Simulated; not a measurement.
# Mo4Se8Sb, LDA: a self-consistent calculation at fixed positions

Program: an electronic-structure code (development build), plane waves with its own PAW datasets. The cell is a known structure type with other elements put in, at an estimated volume. It was generated, and needn't be a real material.

## Input

Lengths are in Å, energies in eV and positions fractional. Keys for the starting density, mixing and convergence are left out.

```yaml
crystal:
  lattice:
    - [0.0, 5.119825, 5.119825]
    - [5.119825, 0.0, 5.119825]
    - [5.119825, 5.119825, 0.0]
  atoms:
    - { symbol: Mo, position: [0.3974, 0.3974, 0.3974] }
    - { symbol: Mo, position: [0.8078, 0.3974, 0.3974] }
    - { symbol: Mo, position: [0.3974, 0.3974, 0.8078] }
    - { symbol: Mo, position: [0.3974, 0.8078, 0.3974] }
    - { symbol: Se, position: [0.6343, 0.6343, 0.6343] }
    - { symbol: Se, position: [0.0971, 0.6343, 0.6343] }
    - { symbol: Se, position: [0.6343, 0.6343, 0.0971] }
    - { symbol: Se, position: [0.6343, 0.0971, 0.6343] }
    - { symbol: Se, position: [0.135, 0.135, 0.135] }
    - { symbol: Se, position: [0.595, 0.135, 0.135] }
    - { symbol: Se, position: [0.135, 0.135, 0.595] }
    - { symbol: Se, position: [0.135, 0.595, 0.135] }
    - { symbol: Sb, position: [0.0, 0.0, 0.0] }
kpoints:
  mp_grid: { grid: [3, 3, 3], shift: [0.0, 0.0, 0.0] }
magnetization:
  spin_polarized: false
scf:
  occupations: { method: methfessel_paxton, width: 0.0724 }
  lower_state_search: "off"
hamiltonian:
  pseudopotentials: { kind: paw }
  xc: lda
basis:
  ecutwfc: 420
```

## Result

- Free energy: -68778.3813 eV per cell, -5290.6447 eV per atom (its zero depends on the PAW datasets)
- Energy extrapolated to zero smearing: -68778.3814 eV per cell
- Valence electrons: 199
- k-points at the start of the run: 4
- Spin: not polarised

Electrons near each atom are the smooth valence density's integral over a sphere (radii in Å: Mo 1.40, Se 1.40, Sb 1.40). The spheres may overlap, only waves up to 11 Å⁻¹ are summed, and the values aren't ionic charges.

| Atom | Electrons |
|---|---|
| Mo 1 | 12.81 |
| Mo 2 | 12.81 |
| Mo 3 | 12.81 |
| Mo 4 | 12.81 |
| Se 5 | 15.23 |
| Se 6 | 15.23 |
| Se 7 | 15.23 |
| Se 8 | 15.23 |
| Se 9 | 15.17 |
| Se 10 | 15.17 |
| Se 11 | 15.17 |
| Se 12 | 15.17 |
| Sb 13 | 13.55 |

Long-wave Fourier components of the smooth valence density, as its integral over the cell times exp(-iG·r), in electrons:

| h k l | d, Å | Re | Im |
|---|---|---|---|
| 0 0 1 | 5.912 | -11.8 | -10.4 |
| 0 1 0 | 5.912 | -11.8 | -10.4 |
| 1 0 0 | 5.912 | -11.8 | -10.4 |
| 1 1 1 | 5.912 | -11.8 | 10.4 |
| 0 1 1 | 5.120 | 11.2 | 0.00 |
| 1 0 1 | 5.120 | 11.2 | 0.00 |
| 1 1 0 | 5.120 | 11.2 | 0.00 |
| 0 1 -1 | 3.620 | 14.3 | 0.00 |
| 1 0 -1 | 3.620 | 14.3 | 0.00 |
| 1 1 2 | 3.620 | 14.3 | 0.00 |
| 1 2 1 | 3.620 | 14.3 | 0.00 |
| 1 -1 0 | 3.620 | 14.3 | 0.00 |
| 2 1 1 | 3.620 | 14.3 | 0.00 |
| 0 1 2 | 3.087 | 16.2 | -10.6 |

This state isn't known to be the ground state.
